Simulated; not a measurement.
# Ta2Ho2O8, a composed functional: a self-consistent calculation at fixed positions

Program: an electronic-structure code (development build), plane waves with its own PAW datasets. The cell is a known structure type with other elements put in, at an estimated volume. It was generated, and needn't be a real material.

## Input

Lengths are in Å, energies in eV and positions fractional. Keys for the starting density, mixing and convergence are left out.

```yaml
crystal:
  lattice:
    - [0.0, 5.266951, 0.0]
    - [5.266951, 0.0, 0.0]
    - [2.633475, 2.633475, -5.66007]
  atoms:
    - { symbol: Ta, position: [0.375, 0.125, 0.75] }
    - { symbol: Ta, position: [0.625, 0.875, 0.25] }
    - { symbol: Ho, position: [0.875, 0.625, 0.75] }
    - { symbol: Ho, position: [0.125, 0.375, 0.25] }
    - { symbol: O, position: [0.2107, 0.3768, 0.5768] }
    - { symbol: O, position: [0.8768, 0.2125, 0.0768] }
    - { symbol: O, position: [0.7125, 0.0464, 0.5768] }
    - { symbol: O, position: [0.5464, 0.7107, 0.0768] }
    - { symbol: O, position: [0.7893, 0.6232, 0.4232] }
    - { symbol: O, position: [0.1232, 0.7875, 0.9232] }
    - { symbol: O, position: [0.2875, 0.9536, 0.4232] }
    - { symbol: O, position: [0.4536, 0.2893, 0.9232] }
kpoints:
  mp_grid: { grid: [4, 4, 3], shift: [0.5, 0.5, 0.0] }
magnetization:
  spin_polarized: false
scf:
  occupations: { method: cold, width: 0.0242 }
hamiltonian:
  pseudopotentials: { kind: paw }
  xc: { exchange: r2scan, correlation: pbesol }
basis:
  ecutwfc: 500
```

## Result

- Free energy: -47170.5538 eV per cell, -3930.8795 eV per atom (its zero depends on the PAW datasets)
- Energy extrapolated to zero smearing: -47170.5538 eV per cell
- Valence electrons: 116
- k-points at the start of the run: 24 (the crystal's symmetry wasn't imposed)
- Spin: not polarised

Electrons near each atom are the smooth valence density's integral over a sphere (radii in Å: Ta 1.40, Ho 1.40, O 0.95). The spheres may overlap, only waves up to 11 Å⁻¹ are summed, and the values aren't ionic charges.

| Atom | Electrons |
|---|---|
| Ta 1 | 12.23 |
| Ta 2 | 12.23 |
| Ho 3 | 18.69 |
| Ho 4 | 18.69 |
| O 5 | 5.82 |
| O 6 | 5.82 |
| O 7 | 5.82 |
| O 8 | 5.82 |
| O 9 | 5.82 |
| O 10 | 5.82 |
| O 11 | 5.82 |
| O 12 | 5.82 |

Long-wave Fourier components of the smooth valence density, as its integral over the cell times exp(-iG·r), in electrons:

| h k l | d, Å | Re | Im |
|---|---|---|---|
| 0 1 0 | 4.775 | -8.21 | 0.00 |
| 1 0 0 | 4.775 | 8.20 | -0.01 |
| 0 1 1 | 4.775 | -8.21 | -0.01 |
| 1 0 1 | 4.775 | -8.21 | 0.00 |
| 1 1 0 | 3.111 | -40.8 | 0.01 |
| 1 -1 1 | 3.111 | 40.8 | 0.01 |
| 1 -1 -1 | 3.111 | -40.8 | 0.00 |
| 1 1 2 | 3.111 | 40.8 | 0.00 |
| 0 1 -1 | 3.067 | 3.62 | -0.01 |
| 1 0 -1 | 3.067 | 3.61 | 0.01 |
| 0 1 2 | 3.067 | 3.62 | -0.01 |
| 1 0 2 | 3.067 | -3.62 | -0.01 |
| 0 0 2 | 2.830 | -18.0 | -0.01 |
| 0 2 1 | 2.634 | 10.8 | 0.00 |

This state isn't known to be the ground state.
